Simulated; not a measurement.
# Ag4, r2SCAN: a self-consistent calculation at fixed positions

Program: an electronic-structure code (development build), plane waves with its own PAW datasets. The cell matches entry 1509194 of the Crystallography Open Database, at 1.006 times its volume per atom.

## Input

Lengths are in Å, energies in eV and positions fractional. Keys for the starting density, mixing and convergence are left out.

```yaml
crystal:
  lattice:
    - [2.89206606, 0.0, 0.0]
    - [-1.44603303, 2.50460015, 0.0]
    - [0.0, 0.0, 10.02032451]
  atoms:
    - { symbol: Ag, position: [0.3333, 0.6667, 0.25] }
    - { symbol: Ag, position: [0.6666, 0.3333, 0.75] }
    - { symbol: Ag, position: [0.0, 0.0, 0.0] }
    - { symbol: Ag, position: [0.0, 0.0, 0.5] }
kpoints:
  mp_grid: { grid: [7, 7, 2], shift: [0.0, 0.0, 0.0] }
magnetization:
  spin_polarized: false
scf:
  occupations: { method: gaussian, width: 0.035 }
  lower_state_search: "off"
hamiltonian:
  pseudopotentials: { kind: paw }
  xc: r2scan
basis:
  ecutwfc: 500
```

## Result

- Free energy: -30415.7408 eV per cell, -7603.9352 eV per atom (its zero depends on the PAW datasets)
- Energy extrapolated to zero smearing: -30415.7397 eV per cell
- Valence electrons: 76
- k-points at the start of the run: 32
- Spin: not polarised

Electrons near each atom are the smooth valence density's integral over a sphere (radii in Å: Ag 1.40). The spheres may overlap, only waves up to 11 Å⁻¹ are summed, and the values aren't ionic charges.

| Atom | Electrons |
|---|---|
| Ag 1 | 18.06 |
| Ag 2 | 18.06 |
| Ag 3 | 18.06 |
| Ag 4 | 18.06 |

Long-wave Fourier components of the smooth valence density, as its integral over the cell times exp(-iG·r), in electrons:

| h k l | d, Å | Re | Im |
|---|---|---|---|
| 0 0 4 | 2.505 | 43.4 | 0.00 |
| 1 0 0 | 2.505 | 10.8 | 0.00 |
| 1 -1 0 | 2.505 | 10.8 | 0.00 |
| 0 1 0 | 2.505 | 10.9 | 0.00 |
| 1 0 1 | 2.430 | -18.2 | -0.01 |
| 1 0 -1 | 2.430 | 18.2 | 0.01 |
| 1 -1 1 | 2.430 | 18.2 | 0.01 |
| 1 -1 -1 | 2.430 | -18.2 | -0.01 |
| 0 1 1 | 2.430 | 18.2 | 0.00 |
| 0 1 -1 | 2.430 | -18.2 | 0.00 |
| 1 0 2 | 2.240 | 29.0 | 0.00 |
| 1 0 -2 | 2.240 | 29.0 | 0.00 |
| 1 -1 2 | 2.240 | 29.0 | 0.00 |
| 1 -1 -2 | 2.240 | 29.0 | 0.00 |

This state isn't known to be the ground state.
